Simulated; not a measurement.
# Br6Ti2Cs2, a composed functional: a self-consistent calculation at fixed positions

Program: an electronic-structure code (development build), plane waves with its own PAW datasets. The cell is strained, with displaced atoms. It was generated, and needn't be a real material.

## Input

Lengths are in Å, energies in eV and positions fractional. Keys for the starting density, mixing and convergence are left out.

```yaml
crystal:
  lattice:
    - [3.8407, 6.419818, -0.088373]
    - [-3.820938, 6.408408, -0.083955]
    - [-0.003669, -0.082612, 6.301462]
  atoms:
    - { symbol: Br, position: [0.158915, 0.146471, 0.237615] }
    - { symbol: Br, position: [0.813241, 0.333547, 0.748652] }
    - { symbol: Br, position: [0.632578, 0.183519, 0.237911] }
    - { symbol: Br, position: [0.834071, 0.8415, 0.784363] }
    - { symbol: Br, position: [0.14538, 0.684681, 0.274248] }
    - { symbol: Br, position: [0.319183, 0.825833, 0.753969] }
    - { symbol: Ti, position: [0.002731, 0.012895, 0.971832] }
    - { symbol: Ti, position: [0.989084, 0.004935, 0.517086] }
    - { symbol: Cs, position: [0.345099, 0.323719, 0.741925] }
    - { symbol: Cs, position: [0.674526, 0.684122, 0.244542] }
kpoints:
  mp_grid: { grid: [3, 3, 3], shift: [0.5, 0.0, 0.5] }
magnetization:
  spin_polarized: false
scf:
  occupations: { method: fermi_dirac }
  lower_state_search: "off"
hamiltonian:
  pseudopotentials: { kind: paw }
  xc:
    exchange: { pbe: { weight: 1.0, kappa: 0.493, mu: 0.1212 } }
    correlation: pbe
basis:
  ecutwfc: 420
```

## Result

- Free energy: -32443.1740 eV per cell, -3244.3174 eV per atom (its zero depends on the PAW datasets)
- Energy extrapolated to zero smearing: -32443.0053 eV per cell
- Valence electrons: 84
- k-points at the start of the run: 14
- Spin: not polarised

Electrons near each atom are the smooth valence density's integral over a sphere (radii in Å: Br 1.40, Ti 1.40, Cs 1.40). The spheres may overlap, only waves up to 11 Å⁻¹ are summed, and the values aren't ionic charges.

| Atom | Electrons |
|---|---|
| Br 1 | 6.14 |
| Br 2 | 6.14 |
| Br 3 | 6.05 |
| Br 4 | 6.16 |
| Br 5 | 6.10 |
| Br 6 | 6.14 |
| Ti 7 | 10.99 |
| Ti 8 | 10.83 |
| Cs 9 | 6.67 |
| Cs 10 | 6.67 |

Long-wave Fourier components of the smooth valence density, as the integral over the cell of the density times exp(-iG·r), in electrons:

| h k l | d, Å | Re | Im |
|---|---|---|---|
| 1 0 0 | 6.586 | 19.6 | 0.91 |
| 0 1 0 | 6.569 | 21.7 | -0.64 |
| 1 1 0 | 6.412 | 21.0 | 1.01 |
| 0 0 1 | 6.300 | 1.13 | 2.89 |
| 1 0 -1 | 4.586 | -0.85 | -1.21 |
| 0 1 -1 | 4.576 | -0.72 | -2.23 |
| 1 1 -1 | 4.555 | 0.27 | -6.03 |
| 1 0 1 | 4.520 | 0.73 | 2.97 |
| 0 1 1 | 4.518 | 3.18 | 1.52 |
| 1 1 1 | 4.436 | -1.94 | 3.09 |
| 1 -1 0 | 3.831 | 18.0 | -2.08 |
| 2 1 0 | 3.738 | 17.5 | -2.61 |
| 1 2 0 | 3.728 | 17.4 | -2.57 |
| 2 0 0 | 3.293 | 3.62 | -0.59 |

This state isn't known to be the ground state.
